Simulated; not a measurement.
# Br2K2S8, r2SCAN: a self-consistent calculation at fixed positions

Program: an electronic-structure code (development build), plane waves with its own PAW datasets. The cell is a known structure type with other elements put in, at an estimated volume. It was generated, and needn't be a real material.

## Input

Lengths are in Å, energies in eV and positions fractional. Keys for the starting density, mixing and convergence are left out.

```yaml
crystal:
  lattice:
    - [0.0, 6.85084, 0.0]
    - [6.85084, 0.0, 0.0]
    - [3.42542, 3.42542, -6.205671]
  atoms:
    - { symbol: Br, position: [0.5, 0.0, 0.0] }
    - { symbol: Br, position: [0.0, 0.5, 0.0] }
    - { symbol: K, position: [0.75, 0.75, 0.5] }
    - { symbol: K, position: [0.25, 0.25, 0.5] }
    - { symbol: S, position: [0.53397, 0.03397, 0.24222] }
    - { symbol: S, position: [0.03397, 0.22381, 0.24222] }
    - { symbol: S, position: [0.22381, 0.72381, 0.24222] }
    - { symbol: S, position: [0.72381, 0.53397, 0.24222] }
    - { symbol: S, position: [0.96603, 0.77619, 0.75778] }
    - { symbol: S, position: [0.46603, 0.96603, 0.75778] }
    - { symbol: S, position: [0.27619, 0.46603, 0.75778] }
    - { symbol: S, position: [0.77619, 0.27619, 0.75778] }
kpoints:
  mp_grid: { grid: [3, 3, 3], shift: [0.0, 0.0, 0.5] }
magnetization:
  spin_polarized: false
scf:
  occupations: { method: fermi_dirac }
  lower_state_search: "off"
hamiltonian:
  pseudopotentials: { kind: paw }
  xc: r2scan
basis:
  ecutwfc: 500
```

## Result

- Free energy: -15906.4452 eV per cell, -1325.5371 eV per atom (its zero depends on the PAW datasets)
- Energy extrapolated to zero smearing: -15906.3017 eV per cell
- Valence electrons: 80
- k-points at the start of the run: 6
- Spin: not polarised

Electrons near each atom are the smooth valence density's integral over a sphere (radii in Å: Br 1.40, K 1.40, S 1.32). The spheres may overlap, only waves up to 11 Å⁻¹ are summed, and the values aren't ionic charges.

| Atom | Electrons |
|---|---|
| Br 1 | 6.99 |
| Br 2 | 6.99 |
| K 3 | 7.92 |
| K 4 | 7.92 |
| S 5 | 5.28 |
| S 6 | 5.28 |
| S 7 | 5.28 |
| S 8 | 5.28 |
| S 9 | 5.28 |
| S 10 | 5.28 |
| S 11 | 5.28 |
| S 12 | 5.28 |

Long-wave Fourier components of the smooth valence density, as its integral over the cell times exp(-iG·r), in electrons:

| h k l | d, Å | Re | Im |
|---|---|---|---|
| 0 0 1 | 6.206 | -2.22 | 0.00 |
| 1 1 1 | 4.844 | -6.52 | 0.00 |
| 1 -1 0 | 4.844 | -6.52 | 0.00 |
| 1 1 0 | 3.819 | -20.0 | 0.00 |
| 1 1 2 | 3.819 | -20.0 | 0.00 |
| 1 -1 1 | 3.819 | -20.0 | 0.00 |
| 1 -1 -1 | 3.819 | -20.0 | 0.00 |
| 0 2 1 | 3.425 | 8.78 | 0.00 |
| 2 0 1 | 3.425 | 8.78 | 0.00 |
| 0 0 2 | 3.103 | -5.82 | 0.00 |
| 0 2 0 | 2.999 | -5.44 | 0.00 |
| 0 2 2 | 2.999 | -5.44 | 0.00 |
| 2 0 0 | 2.999 | -5.44 | 0.00 |
| 2 0 2 | 2.999 | -5.44 | 0.00 |

This state isn't known to be the ground state.
